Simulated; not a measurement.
# Os2Ir4, LDA with spin-orbit coupling: a self-consistent calculation at fixed positions

Program: an electronic-structure code (development build), plane waves with its own PAW datasets. The cell is a known structure type with other elements put in, at an estimated volume. It was generated, and needn't be a real material.

## Input

Lengths are in Å, energies in eV and positions fractional. Keys for the starting density, mixing and convergence are left out.

```yaml
crystal:
  lattice:
    - [4.837419, 0.0, 0.0]
    - [0.0, 5.596999, 0.0]
    - [0.0, 0.0, 2.767396]
  atoms:
    - { symbol: Os, position: [0.0, 0.0, 0.0], spin: 2, spin_axis: [0.0, 0.0, 1.0] }
    - { symbol: Os, position: [0.5, 0.5, 0.5], spin: 2, spin_axis: [0.0, 0.0, 1.0] }
    - { symbol: Ir, position: [0.1634, 0.3723, 0.0], spin: 1, spin_axis: [0.0, 0.0, 1.0] }
    - { symbol: Ir, position: [0.8366, 0.6277, 0.0], spin: 1, spin_axis: [0.0, 0.0, 1.0] }
    - { symbol: Ir, position: [0.6634, 0.1277, 0.5], spin: 1, spin_axis: [0.0, 0.0, 1.0] }
    - { symbol: Ir, position: [0.3366, 0.8723, 0.5], spin: 1, spin_axis: [0.0, 0.0, 1.0] }
kpoints:
  mp_grid: { grid: [4, 3, 6], shift: [0.0, 0.0, 0.5] }
magnetization:
  noncollinear: true
  spin_orbit: true
scf:
  occupations: { method: methfessel_paxton, width: 0.0557 }
hamiltonian:
  pseudopotentials: { kind: paw_fr }
  xc: lda
basis:
  ecutwfc: 420
```

## Result

- Free energy: -69051.8214 eV per cell, -11508.6369 eV per atom (its zero depends on the PAW datasets)
- Energy extrapolated to zero smearing: -69051.8212 eV per cell
- Valence electrons: 100
- k-points at the start of the run: 18
- Spin: spinor wavefunctions, with every site's spin moment under 0.01 μB

Electrons near each atom are the smooth valence density's integral over a sphere (radii in Å: Os 1.40, Ir 1.40). The spheres may overlap, only waves up to 11 Å⁻¹ are summed, and the values aren't ionic charges.

| Atom | Electrons |
|---|---|
| Os 1 | 16.93 |
| Os 2 | 16.93 |
| Ir 3 | 17.52 |
| Ir 4 | 17.52 |
| Ir 5 | 17.52 |
| Ir 6 | 17.52 |

Long-wave Fourier components of the smooth valence density, as its integral over the cell times exp(-iG·r), in electrons:

| h k l | d, Å | Re | Im |
|---|---|---|---|
| 1 1 0 | 3.660 | 4.74 | 0.00 |
| 1 -1 0 | 3.660 | 4.74 | 0.00 |
| 0 2 0 | 2.799 | 15.8 | 0.00 |
| 0 1 1 | 2.481 | -7.74 | 0.00 |
| 0 1 -1 | 2.481 | -7.74 | 0.00 |
| 1 2 0 | 2.422 | 26.6 | 0.00 |
| 1 -2 0 | 2.422 | -26.6 | 0.00 |
| 2 0 0 | 2.419 | -0.41 | 0.00 |
| 1 0 1 | 2.402 | 29.9 | 0.00 |
| 1 0 -1 | 2.402 | 29.9 | 0.00 |
| 2 1 0 | 2.220 | -17.5 | 0.00 |
| 2 -1 0 | 2.220 | 17.5 | 0.00 |
| 1 1 1 | 2.207 | -16.6 | 0.00 |
| 1 1 -1 | 2.207 | -16.6 | 0.00 |

This state isn't known to be the ground state.
